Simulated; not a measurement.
# O3Ti2Sr, r2SCAN0: a self-consistent calculation at fixed positions

Program: an electronic-structure code (development build), plane waves with its own PAW datasets. The cell is a known structure type with other elements put in, then strained and with its atoms displaced. It was generated, and needn't be a real material.

## Input

Lengths are in Å, energies in eV and positions fractional. Keys for the starting density, mixing and convergence are left out.

```yaml
crystal:
  lattice:
    - [4.020378, -0.066126, -0.064565]
    - [2.107435, -5.913156, -0.027938]
    - [0.05736, 0.002625, -3.615936]
  atoms:
    - { symbol: O, position: [0.489396, 0.006814, 0.016024] }
    - { symbol: Ti, position: [0.343718, 0.319348, 0.004126] }
    - { symbol: Ti, position: [0.66516, 0.664104, 0.000731] }
    - { symbol: O, position: [0.164752, 0.654982, 0.00314] }
    - { symbol: O, position: [0.837267, 0.337387, 0.001301] }
    - { symbol: Sr, position: [0.994376, 0.999143, 0.506086] }
kpoints:
  mp_grid: { grid: [3, 2, 4], shift: [0, 0, 0] }
magnetization:
  spin_polarized: false
scf:
  occupations: { method: fermi_dirac }
hamiltonian:
  pseudopotentials: { kind: paw }
  xc: r2scan0
basis:
  ecutwfc: 500
```

## Result

The hybrid ran on the mesh above. Its free energy and density were then corrected to a 5×3×5 mesh, by adding the change that an r2SCAN run showed between the two meshes.

- Free energy: -10273.3758 eV per cell, -1712.2293 eV per atom (its zero depends on the PAW datasets)
- Valence electrons: 52
- k-points at the start of the run: 14
- Spin: not polarised

Electrons near each atom are the smooth valence density's integral over a sphere (radii in Å: O 0.95, Ti 1.40, Sr 1.40). The spheres may overlap, only waves up to 11 Å⁻¹ are summed, and the values aren't ionic charges.

| Atom | Electrons |
|---|---|
| O 1 | 5.82 |
| Ti 2 | 11.64 |
| Ti 3 | 11.41 |
| O 4 | 5.82 |
| O 5 | 5.84 |
| Sr 6 | 8.10 |

Long-wave Fourier components of the smooth valence density, as its integral over the cell times exp(-iG·r), in electrons:

| h k l | d, Å | Re | Im |
|---|---|---|---|
| 0 1 0 | 5.878 | -2.24 | -0.84 |
| 1 1 0 | 3.840 | -3.28 | 0.00 |
| 1 0 0 | 3.764 | -3.07 | 0.07 |
| 0 0 1 | 3.615 | 25.3 | -0.67 |
| 0 1 -1 | 3.082 | -11.8 | -0.60 |
| 0 1 1 | 3.076 | -12.0 | -0.82 |
| 0 2 0 | 2.939 | -2.79 | -1.38 |
| 1 2 0 | 2.853 | 5.19 | 1.00 |
| 1 -1 0 | 2.760 | 4.87 | -1.19 |
| 1 1 1 | 2.672 | -10.8 | 0.28 |
| 1 0 1 | 2.648 | -10.8 | 0.36 |
| 1 1 -1 | 2.594 | -10.7 | -0.94 |
| 1 0 -1 | 2.568 | -10.0 | -0.84 |
| 0 2 -1 | 2.283 | -8.61 | -1.03 |

This state isn't known to be the ground state.
